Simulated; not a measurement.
# Pb3Nd, a composed functional: a self-consistent calculation at fixed positions

Program: an electronic-structure code (development build), plane waves with its own PAW datasets. The cell is a crystal's, with a point defect. It was generated, and needn't be a real material.

## Input

Lengths are in Å, energies in eV and positions fractional. Keys for the starting density, mixing and convergence are left out.

```yaml
crystal:
  lattice:
    - [4.859592, 0.000189, 0.000481]
    - [0.000189, 4.859543, 0.000943]
    - [0.000481, 0.000943, 4.860386]
  atoms:
    - { symbol: Pb, position: [0.987297, 0.020024, 0.999222] }
    - { symbol: Pb, position: [0.979645, 0.508199, 0.52542] }
    - { symbol: Nd, position: [0.561011, 0.989807, 0.485225] }
    - { symbol: Pb, position: [0.534276, 0.483863, 0.950572] }
kpoints:
  mp_grid: { grid: [4, 4, 4], shift: [0.0, 0.0, 0.0] }
magnetization:
  spin_polarized: false
scf:
  occupations: { method: tetrahedron }
  lower_state_search: "off"
hamiltonian:
  pseudopotentials: { kind: paw }
  xc: { exchange: { rpw86: 0.12, rpbe: 0.88 }, correlation: lda }
basis:
  ecutwfc: 420
```

## Result

- Free energy: -43494.9596 eV per cell, -10873.7399 eV per atom (its zero depends on the PAW datasets)
- Valence electrons: 56
- k-points at the start of the run: 36
- Spin: not polarised

Electrons near each atom are the smooth valence density's integral over a sphere (radii in Å: Pb 1.40, Nd 1.40). The spheres may overlap, only waves up to 11 Å⁻¹ are summed, and the values aren't ionic charges.

| Atom | Electrons |
|---|---|
| Pb 1 | 12.14 |
| Pb 2 | 12.16 |
| Nd 3 | 11.63 |
| Pb 4 | 12.16 |

Long-wave Fourier components of the smooth valence density, as the integral over the cell of the density times exp(-iG·r), in electrons:

| h k l | d, Å | Re | Im |
|---|---|---|---|
| 0 0 1 | 4.860 | 0.30 | 4.11 |
| 1 0 0 | 4.860 | 1.51 | 8.33 |
| 0 1 0 | 4.859 | -0.67 | -1.23 |
| 0 1 1 | 3.437 | 1.49 | -7.42 |
| 1 0 1 | 3.437 | -1.28 | -2.09 |
| 1 1 0 | 3.436 | 1.30 | 0.45 |
| 1 0 -1 | 3.436 | -0.36 | -1.03 |
| 1 -1 0 | 3.436 | 1.27 | 0.93 |
| 0 1 -1 | 3.436 | 1.01 | 1.79 |
| 1 1 1 | 2.807 | 26.6 | -0.90 |
| 1 -1 -1 | 2.806 | 24.2 | -3.51 |
| 1 -1 1 | 2.806 | 26.4 | -0.57 |
| 1 1 -1 | 2.805 | 25.6 | -4.03 |
| 0 0 2 | 2.430 | 20.7 | 2.44 |

This state isn't known to be the ground state. Spin polarisation was switched off, and a magnetic state may lie much lower.
